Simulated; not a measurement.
# TeO4, a composed functional: a self-consistent calculation at fixed positions

Program: an electronic-structure code (development build), plane waves with its own PAW datasets. The system is an isolated atom, molecule or cluster in a periodic box.

## Input

Lengths are in Å, energies in eV and positions fractional. Keys for the starting density, mixing and convergence are left out.

```yaml
crystal:
  lattice:
    - [13.971689, 0.0, 0.0]
    - [0.0, 13.971689, 0.0]
    - [0.0, 0.0, 13.971689]
  atoms:
    - { symbol: Te, position: [0.5, 0.5, 0.5] }
    - { symbol: O, position: [0.379740503, 0.463844126, 0.440243012] }
    - { symbol: O, position: [0.519215692, 0.384692079, 0.558020384] }
    - { symbol: O, position: [0.611303791, 0.55765396, 0.557797742] }
    - { symbol: O, position: [0.488019304, 0.62381758, 0.441489805] }
kpoints:
  mp_grid: { grid: [1, 1, 1], shift: [0, 0, 0] }
magnetization:
  spin_polarized: false
scf:
  occupations: { method: methfessel_paxton, width: 0.0182 }
hamiltonian:
  pseudopotentials: { kind: paw }
  xc:
    exchange: pbe
    correlation: pbe
    exx: [{ coeff: 0.218, omega: 0.893 }, { coeff: 0.042 }]
basis:
  ecutwfc: 420
```

## Result

- Free energy: -9237.9874 eV per cell, -1847.5975 eV per atom (its zero depends on the PAW datasets)
- Valence electrons: 40
- k-points at the start of the run: 1
- Spin: not polarised

Electrons near each atom are the smooth valence density's integral over a sphere (radii in Å: Te 1.40, O 0.95). The spheres may overlap, only waves up to 11 Å⁻¹ are summed, and the values aren't ionic charges.

| Atom | Electrons |
|---|---|
| Te 1 | 14.84 |
| O 2 | 5.41 |
| O 3 | 5.53 |
| O 4 | 5.41 |
| O 5 | 5.41 |

Long-wave Fourier components of the smooth valence density, as its integral over the cell times exp(-iG·r), in electrons:

| h k l | d, Å | Re | Im |
|---|---|---|---|
| 0 0 1 | 13.972 | -37.5 | -0.08 |
| 0 1 0 | 13.972 | -35.3 | 1.00 |
| 1 0 0 | 13.972 | -36.0 | 0.01 |
| 0 1 1 | 9.880 | 34.9 | -0.83 |
| 0 1 -1 | 9.880 | 31.5 | -0.99 |
| 1 0 1 | 9.880 | 30.4 | -0.04 |
| 1 0 -1 | 9.880 | 37.2 | -0.01 |
| 1 1 0 | 9.880 | 30.0 | -0.68 |
| 1 -1 0 | 9.880 | 33.1 | 1.05 |
| 1 1 1 | 8.067 | -27.2 | 0.58 |
| 1 1 -1 | 8.067 | -29.4 | 0.69 |
| 1 -1 1 | 8.067 | -26.1 | -0.83 |
| 1 -1 -1 | 8.067 | -36.1 | -1.06 |
| 0 0 2 | 6.986 | 30.8 | 0.11 |

This state isn't known to be the ground state.
